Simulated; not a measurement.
# Pb4Cd4Ba2, r2SCAN: a self-consistent calculation at fixed positions

Program: an electronic-structure code (development build), plane waves with its own PAW datasets. The cell is a known structure type with other elements put in, then strained and with its atoms displaced. It was generated, and needn't be a real material.

## Input

Lengths are in Å, energies in eV and positions fractional. Keys for the starting density, mixing and convergence are left out.

```yaml
crystal:
  lattice:
    - [5.234078, 0.039359, 0.009526]
    - [0.039359, 5.152777, -0.035665]
    - [0.023072, -0.08638, 12.700412]
  atoms:
    - { symbol: Pb, position: [0.981656, 0.483318, 0.85899] }
    - { symbol: Pb, position: [0.515215, 0.029581, 0.138076] }
    - { symbol: Cd, position: [0.997863, 0.991435, 0.008558] }
    - { symbol: Cd, position: [0.504657, 0.501419, 0.00089] }
    - { symbol: Cd, position: [0.995936, 0.494368, 0.635175] }
    - { symbol: Cd, position: [0.501799, 0.999279, 0.37201] }
    - { symbol: Ba, position: [0.000353, 0.512756, 0.256463] }
    - { symbol: Ba, position: [0.490456, 0.977301, 0.749315] }
    - { symbol: Pb, position: [0.980332, 0.000225, 0.496027] }
    - { symbol: Pb, position: [0.520197, 0.494928, 0.498172] }
kpoints:
  mp_grid: { grid: [4, 4, 2], shift: [0.5, 0.5, 0.0] }
magnetization:
  spin_polarized: false
scf:
  occupations: { method: fermi_dirac }
  lower_state_search: "off"
hamiltonian:
  pseudopotentials: { kind: paw }
  xc: r2scan
basis:
  ecutwfc: 500
```

## Result

- Free energy: -92688.8727 eV per cell, -9268.8873 eV per atom (its zero depends on the PAW datasets)
- Energy extrapolated to zero smearing: -92688.8012 eV per cell
- Valence electrons: 156
- k-points at the start of the run: 16
- Spin: not polarised

Electrons near each atom are the smooth valence density's integral over a sphere (radii in Å: Pb 1.40, Cd 1.40, Ba 1.40). The spheres may overlap, only waves up to 11 Å⁻¹ are summed, and the values aren't ionic charges.

| Atom | Electrons |
|---|---|
| Pb 1 | 12.08 |
| Pb 2 | 12.08 |
| Cd 3 | 18.62 |
| Cd 4 | 18.62 |
| Cd 5 | 18.73 |
| Cd 6 | 18.74 |
| Ba 7 | 7.30 |
| Ba 8 | 7.29 |
| Pb 9 | 12.04 |
| Pb 10 | 12.04 |

Long-wave Fourier components of the smooth valence density, as its integral over the cell times exp(-iG·r), in electrons:

| h k l | d, Å | Re | Im |
|---|---|---|---|
| 0 0 1 | 12.699 | 2.47 | -0.88 |
| 0 0 2 | 6.350 | 37.7 | -0.66 |
| 1 0 0 | 5.234 | 0.00 | 6.09 |
| 0 1 0 | 5.152 | -0.19 | -1.58 |
| 1 0 1 | 4.845 | 0.21 | 27.3 |
| 1 0 -1 | 4.832 | 0.09 | -29.1 |
| 0 1 -1 | 4.797 | 0.16 | 29.7 |
| 0 1 1 | 4.751 | -0.80 | -30.2 |
| 0 0 3 | 4.233 | 20.9 | -6.17 |
| 1 0 2 | 4.046 | -1.87 | -10.4 |
| 1 0 -2 | 4.031 | -1.82 | 16.3 |
| 0 1 -2 | 4.028 | 3.01 | -10.8 |
| 0 1 2 | 3.974 | 0.36 | 11.0 |
| 1 1 0 | 3.700 | -8.59 | -0.15 |

This state isn't known to be the ground state.
